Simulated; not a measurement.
# Au4Ho2, PBE: a self-consistent calculation at fixed positions

Program: an electronic-structure code (development build), plane waves with its own PAW datasets. The cell is a known structure type with other elements put in, at an estimated volume. It was generated, and needn't be a real material.

## Input

Lengths are in Å, energies in eV and positions fractional. Keys for the starting density, mixing and convergence are left out.

```yaml
crystal:
  lattice:
    - [-2.28587769, 3.44447262, 4.00126405]
    - [4.57175437, 0.0, 0.0]
    - [2.28587769, 3.44447262, -4.00126405]
  atoms:
    - { symbol: Au, position: [0.216, 0.165, 0.886] }
    - { symbol: Au, position: [0.614, 0.165, 0.284] }
    - { symbol: Au, position: [0.784, 0.835, 0.114] }
    - { symbol: Au, position: [0.386, 0.835, 0.716] }
    - { symbol: Ho, position: [0.788, 0.538, 0.712], spin: 4.0 }
    - { symbol: Ho, position: [0.212, 0.462, 0.288], spin: 4.0 }
kpoints:
  mp_grid: { grid: [4, 5, 4], shift: [0.0, 0.0, 0.0] }
magnetization:
  spin_polarized: true
scf:
  occupations: { method: fermi_dirac }
hamiltonian:
  pseudopotentials: { kind: paw }
  xc: pbe
basis:
  ecutwfc: 420
```

## Result

- Free energy: -75240.3343 eV per cell, -12540.0557 eV per atom (its zero depends on the PAW datasets)
- Energy extrapolated to zero smearing: -75240.2093 eV per cell
- Valence electrons: 118
- k-points at the start of the run: 42 (the crystal's symmetry wasn't imposed)
- Spin: collinear
- Total spin moment of the cell: about 7.0 μB

Electrons near each atom are the smooth valence density's integral over a sphere (radii in Å: Au 1.40, Ho 1.40). The spheres may overlap, only waves up to 11 Å⁻¹ are summed, and the values aren't ionic charges. The spin moments are the program's own, from other spheres that don't overlap.

| Atom | Electrons | Spin moment, μB |
|---|---|---|
| Au 1 | 18.02 | 0.00 |
| Au 2 | 18.02 | 0.00 |
| Au 3 | 18.02 | 0.00 |
| Au 4 | 18.02 | 0.00 |
| Ho 5 | 18.83 | 3.51 |
| Ho 6 | 18.83 | 3.51 |

Long-wave Fourier components of the smooth valence density, as the integral over the cell of the density times exp(-iG·r), in electrons:

| h k l | d, Å | Re | Im |
|---|---|---|---|
| 0 0 1 | 5.221 | 9.06 | 0.00 |
| 1 0 0 | 5.221 | -9.06 | 0.00 |
| 1 0 -1 | 4.001 | 0.64 | 0.00 |
| 1 -1 -1 | 3.970 | -1.69 | 0.00 |
| 0 1 0 | 3.970 | -1.69 | 0.00 |
| 1 0 1 | 3.445 | 12.5 | 0.00 |
| 1 -1 -2 | 2.759 | 23.5 | 0.00 |
| 2 -1 -1 | 2.759 | -23.5 | 0.00 |
| 0 1 -1 | 2.759 | 23.5 | 0.00 |
| 1 1 0 | 2.759 | -23.5 | 0.00 |
| 0 0 2 | 2.611 | -37.4 | 0.00 |
| 2 0 0 | 2.611 | -37.4 | 0.00 |
| 0 1 2 | 2.602 | 40.2 | 0.00 |
| 2 -1 0 | 2.602 | 40.2 | 0.00 |

This state isn't known to be the ground state. An open f shell has many self-consistent states, and a run often ends in a higher one.
